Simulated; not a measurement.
# NiRh2Se4, PBE: a self-consistent calculation at fixed positions

Program: an electronic-structure code (development build), plane waves with its own PAW datasets. The cell matches entry 1008058 of the Crystallography Open Database, at 1.047 times its volume per atom.

## Input

Lengths are in Å, energies in eV and positions fractional. Keys for the starting density, mixing and convergence are left out.

```yaml
crystal:
  lattice:
    - [0.0, 3.705565, 0.0]
    - [6.379307, 0.0, 0.0]
    - [-2.974454, 1.852783, -5.501694]
  atoms:
    - { symbol: Ni, position: [0.0, 0.0, 0.0] }
    - { symbol: Rh, position: [0.266, 0.712, 0.468] }
    - { symbol: Rh, position: [0.734, 0.288, 0.532] }
    - { symbol: Se, position: [0.366, 0.981, 0.268] }
    - { symbol: Se, position: [0.634, 0.019, 0.732] }
    - { symbol: Se, position: [0.882, 0.455, 0.236] }
    - { symbol: Se, position: [0.118, 0.545, 0.764] }
kpoints:
  mp_grid: { grid: [5, 3, 3], shift: [0.0, 0.0, 0.5] }
magnetization:
  spin_polarized: false
scf:
  occupations: { method: fermi_dirac }
  lower_state_search: "off"
hamiltonian:
  pseudopotentials: { kind: paw }
  xc: pbe
basis:
  ecutwfc: 420
```

## Result

- Free energy: -40524.1977 eV per cell, -5789.1711 eV per atom (its zero depends on the PAW datasets)
- Energy extrapolated to zero smearing: -40524.1304 eV per cell
- Valence electrons: 116
- k-points at the start of the run: 23
- Spin: not polarised

Electrons near each atom are the smooth valence density's integral over a sphere (radii in Å: Ni 1.38, Rh 1.40, Se 1.40). The spheres may overlap, only waves up to 11 Å⁻¹ are summed, and the values aren't ionic charges.

| Atom | Electrons |
|---|---|
| Ni 1 | 17.58 |
| Rh 2 | 16.36 |
| Rh 3 | 16.36 |
| Se 4 | 15.04 |
| Se 5 | 15.04 |
| Se 6 | 15.11 |
| Se 7 | 15.11 |

Long-wave Fourier components of the smooth valence density, as its integral over the cell times exp(-iG·r), in electrons:

| h k l | d, Å | Re | Im |
|---|---|---|---|
| 0 1 0 | 5.612 | 10.4 | 0.00 |
| 0 0 1 | 5.502 | -13.0 | 0.00 |
| 0 1 -1 | 5.425 | 16.4 | 0.00 |
| 1 0 0 | 3.512 | 13.8 | 0.00 |
| 1 0 1 | 3.512 | 13.8 | 0.00 |
| 0 1 1 | 3.234 | 15.7 | 0.00 |
| 1 1 0 | 3.204 | 11.7 | 0.00 |
| 1 -1 1 | 3.204 | 11.7 | 0.00 |
| 0 2 -1 | 3.187 | 17.5 | 0.00 |
| 0 1 -2 | 3.127 | 18.6 | 0.00 |
| 0 2 0 | 2.806 | 32.8 | 0.00 |
| 1 1 1 | 2.792 | -39.8 | 0.00 |
| 1 -1 0 | 2.792 | -39.8 | 0.00 |
| 0 0 2 | 2.751 | -8.74 | 0.00 |

This state isn't known to be the ground state.
